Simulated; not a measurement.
# Tb2N2, r2SCAN +U: a self-consistent calculation at fixed positions

Program: an electronic-structure code (development build), plane waves with its own PAW datasets. The cell is a known structure type with other elements put in, at an estimated volume. It was generated, and needn't be a real material.

## Input

Lengths are in Å, energies in eV and positions fractional. Keys for the starting density, mixing and convergence are left out.

```yaml
crystal:
  lattice:
    - [2.40842065, 2.40842065, 0.0]
    - [-2.40842065, 2.40842065, 0.0]
    - [0.0, 0.0, 4.81684131]
  atoms:
    - { symbol: Tb, position: [0.0, 0.0, 0.0], spin: 6.0 }
    - { symbol: Tb, position: [0.5, 0.5, 0.5], spin: 6.0 }
    - { symbol: "N", position: [0.0, 0.0, 0.5] }
    - { symbol: "N", position: [0.5, 0.5, 0.0] }
kpoints:
  mp_grid: { grid: [5, 5, 4], shift: [0.5, 0.5, 0.0] }
magnetization:
  spin_polarized: true
scf:
  occupations: { method: gaussian, width: 0.0193 }
hamiltonian:
  pseudopotentials: { kind: paw }
  xc: r2scan
  hubbard:
    projectors: all-electron-ortho-atomic
    sites: [{ species: Tb, l: f, u_eff: 7.3 }]
basis:
  ecutwfc: 500
```

## Result

- Free energy: -20690.3167 eV per cell, -5172.5792 eV per atom (its zero depends on the PAW datasets)
- Energy extrapolated to zero smearing: -20690.3165 eV per cell
- Valence electrons: 48
- k-points at the start of the run: 18
- Spin: collinear
- Total spin moment of the cell: about 12.0 μB

Electrons near each atom are the smooth valence density's integral over a sphere (radii in Å: Tb 1.40, N 1.02). The spheres may overlap, only waves up to 11 Å⁻¹ are summed, and the values aren't ionic charges. The spin moments are the program's own, from other spheres that don't overlap.

| Atom | Electrons | Spin moment, μB |
|---|---|---|
| Tb 1 | 16.95 | 5.98 |
| Tb 2 | 16.95 | 5.98 |
| N 3 | 4.94 | -0.14 |
| N 4 | 4.94 | -0.14 |

Long-wave Fourier components of the smooth valence density, as its integral over the cell times exp(-iG·r), in electrons:

| h k l | d, Å | Re | Im |
|---|---|---|---|
| 0 1 1 | 2.781 | 15.1 | 0.00 |
| 0 1 -1 | 2.781 | 15.1 | 0.00 |
| 1 0 1 | 2.781 | 15.1 | 0.00 |
| 1 0 -1 | 2.781 | 15.1 | 0.00 |
| 0 0 2 | 2.408 | 24.6 | 0.00 |
| 1 1 0 | 2.408 | 24.6 | 0.00 |
| 1 -1 0 | 2.408 | 24.6 | 0.00 |
| 1 1 2 | 1.703 | 14.6 | 0.00 |
| 1 1 -2 | 1.703 | 14.6 | 0.00 |
| 1 -1 2 | 1.703 | 14.6 | 0.00 |
| 1 -1 -2 | 1.703 | 14.6 | 0.00 |
| 0 2 0 | 1.703 | 14.6 | 0.00 |
| 2 0 0 | 1.703 | 14.6 | 0.00 |
| 0 1 3 | 1.452 | 6.80 | 0.00 |

This state isn't known to be the ground state. An open f shell has many self-consistent states, and a run often ends in a higher one.
